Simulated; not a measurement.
# Ag2Ga2Se4, PBE: a self-consistent calculation at fixed positions

Program: an electronic-structure code (development build), plane waves with its own PAW datasets. The cell is strained, with displaced atoms. It was generated, and needn't be a real material.

## Input

Lengths are in Å, energies in eV and positions fractional. Keys for the starting density, mixing and convergence are left out.

```yaml
crystal:
  lattice:
    - [0.012994, 5.903967, 0.012847]
    - [5.91604, 0.012994, 0.008552]
    - [2.956751, 2.946814, -5.261308]
  atoms:
    - { symbol: Ag, position: [0.998793, 0.002664, 0.985882] }
    - { symbol: Ag, position: [0.750676, 0.248142, 0.515516] }
    - { symbol: Ga, position: [0.484657, 0.49067, 0.024632] }
    - { symbol: Ga, position: [0.261043, 0.753351, 0.497717] }
    - { symbol: Se, position: [0.379961, 0.399397, 0.761368] }
    - { symbol: Se, position: [0.59544, 0.135795, 0.244694] }
    - { symbol: Se, position: [0.855814, 0.818983, 0.757127] }
    - { symbol: Se, position: [0.153927, 0.613048, 0.246598] }
kpoints:
  mp_grid: { grid: [4, 4, 4], shift: [0.0, 0.0, 0.5] }
magnetization:
  spin_polarized: false
scf:
  occupations: { method: fermi_dirac }
  lower_state_search: "off"
hamiltonian:
  pseudopotentials: { kind: paw }
  xc: pbe
basis:
  ecutwfc: 420
```

## Result

- Free energy: -44626.2994 eV per cell, -5578.2874 eV per atom (its zero depends on the PAW datasets)
- Energy extrapolated to zero smearing: -44626.2993 eV per cell
- Valence electrons: 128
- k-points at the start of the run: 32
- Spin: not polarised

Electrons near each atom are the smooth valence density's integral over a sphere (radii in Å: Ag 1.40, Ga 1.40, Se 1.40). The spheres may overlap, only waves up to 11 Å⁻¹ are summed, and the values aren't ionic charges.

| Atom | Electrons |
|---|---|
| Ag 1 | 18.09 |
| Ag 2 | 18.15 |
| Ga 3 | 12.58 |
| Ga 4 | 12.16 |
| Se 5 | 15.21 |
| Se 6 | 15.22 |
| Se 7 | 15.21 |
| Se 8 | 15.26 |

Long-wave Fourier components of the smooth valence density, as the integral over the cell of the density times exp(-iG·r), in electrons:

| h k l | d, Å | Re | Im |
|---|---|---|---|
| 0 0 1 | 5.272 | 2.27 | 1.17 |
| 0 1 0 | 5.166 | -1.11 | -3.16 |
| 1 0 0 | 5.161 | -0.56 | 2.12 |
| 0 1 1 | 5.153 | 0.29 | 3.28 |
| 1 0 1 | 5.142 | -1.48 | -1.06 |
| 1 1 1 | 4.188 | 1.46 | 2.13 |
| 1 -1 0 | 4.170 | 0.42 | 0.17 |
| 1 1 0 | 3.288 | 42.4 | 45.1 |
| 1 -1 -1 | 3.272 | 44.8 | -43.4 |
| 1 1 2 | 3.271 | 47.1 | -46.6 |
| 1 -1 1 | 3.269 | 47.4 | 43.3 |
| 1 0 -1 | 3.026 | 9.46 | -8.75 |
| 0 1 -1 | 3.026 | 6.37 | 3.38 |
| 0 1 2 | 3.018 | 6.50 | -2.55 |

This state isn't known to be the ground state.
